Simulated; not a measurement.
# Tb2Sb2, PBE: a self-consistent calculation at fixed positions

Program: an electronic-structure code (development build), plane waves with its own PAW datasets. The cell matches entry 9008738 of the Crystallography Open Database, at 0.992 times its volume per atom.

## Input

Lengths are in Å, energies in eV and positions fractional. Keys for the starting density, mixing and convergence are left out.

```yaml
crystal:
  lattice:
    - [0.0, 3.08248052, 3.08248052]
    - [6.16496104, 0.0, 6.16496104]
    - [3.08248052, 3.08248052, 0.0]
  atoms:
    - { symbol: Tb, position: [0.0, 0.0, 0.0], spin: 6.0 }
    - { symbol: Tb, position: [0.0, 0.5, 0.0], spin: -6.0 }
    - { symbol: Sb, position: [0.5, 0.25, 0.5], spin: 0.0 }
    - { symbol: Sb, position: [0.5, 0.75, 0.5], spin: 0.0 }
kpoints:
  mp_grid: { grid: [5, 3, 5], shift: [0.5, 0.0, 0.5] }
magnetization:
  spin_polarized: true
scf:
  occupations: { method: fermi_dirac }
hamiltonian:
  pseudopotentials: { kind: paw }
  xc: pbe
basis:
  ecutwfc: 420
```

## Result

- Free energy: -32861.0006 eV per cell, -8215.2502 eV per atom (its zero depends on the PAW datasets)
- Energy extrapolated to zero smearing: -32860.8539 eV per cell
- Valence electrons: 68
- k-points at the start of the run: 24
- Spin: collinear
- Total spin moment of the cell: about 0.0 μB

Electrons near each atom are the smooth valence density's integral over a sphere (radii in Å: Tb 1.40, Sb 1.40). The spheres may overlap, only waves up to 11 Å⁻¹ are summed, and the values aren't ionic charges. The spin moments are the program's own, from other spheres that don't overlap.

| Atom | Electrons | Spin moment, μB |
|---|---|---|
| Tb 1 | 16.73 | 5.86 |
| Tb 2 | 16.73 | -5.86 |
| Sb 3 | 13.33 | 0.00 |
| Sb 4 | 13.33 | 0.00 |

Long-wave Fourier components of the smooth valence density, as its integral over the cell times exp(-iG·r), in electrons:

| h k l | d, Å | Re | Im |
|---|---|---|---|
| 0 2 0 | 3.559 | 5.51 | 0.00 |
| 1 0 0 | 3.559 | 5.51 | 0.00 |
| 0 0 1 | 3.559 | 5.51 | 0.00 |
| 1 2 1 | 3.559 | 5.52 | 0.00 |
| 0 2 1 | 3.083 | 41.7 | 0.00 |
| 1 0 1 | 3.083 | 41.7 | 0.00 |
| 1 2 0 | 3.083 | 41.7 | 0.00 |
| 0 2 -1 | 2.180 | 29.9 | 0.00 |
| 1 0 -1 | 2.180 | 29.9 | 0.00 |
| 1 2 2 | 2.180 | 29.9 | 0.00 |
| 1 4 1 | 2.180 | 29.9 | 0.00 |
| 1 -2 0 | 2.180 | 29.9 | 0.00 |
| 2 2 1 | 2.180 | 29.9 | 0.00 |
| 0 4 1 | 1.859 | 3.28 | 0.00 |

This state isn't known to be the ground state. An open f shell has many self-consistent states, and a run often ends in a higher one.
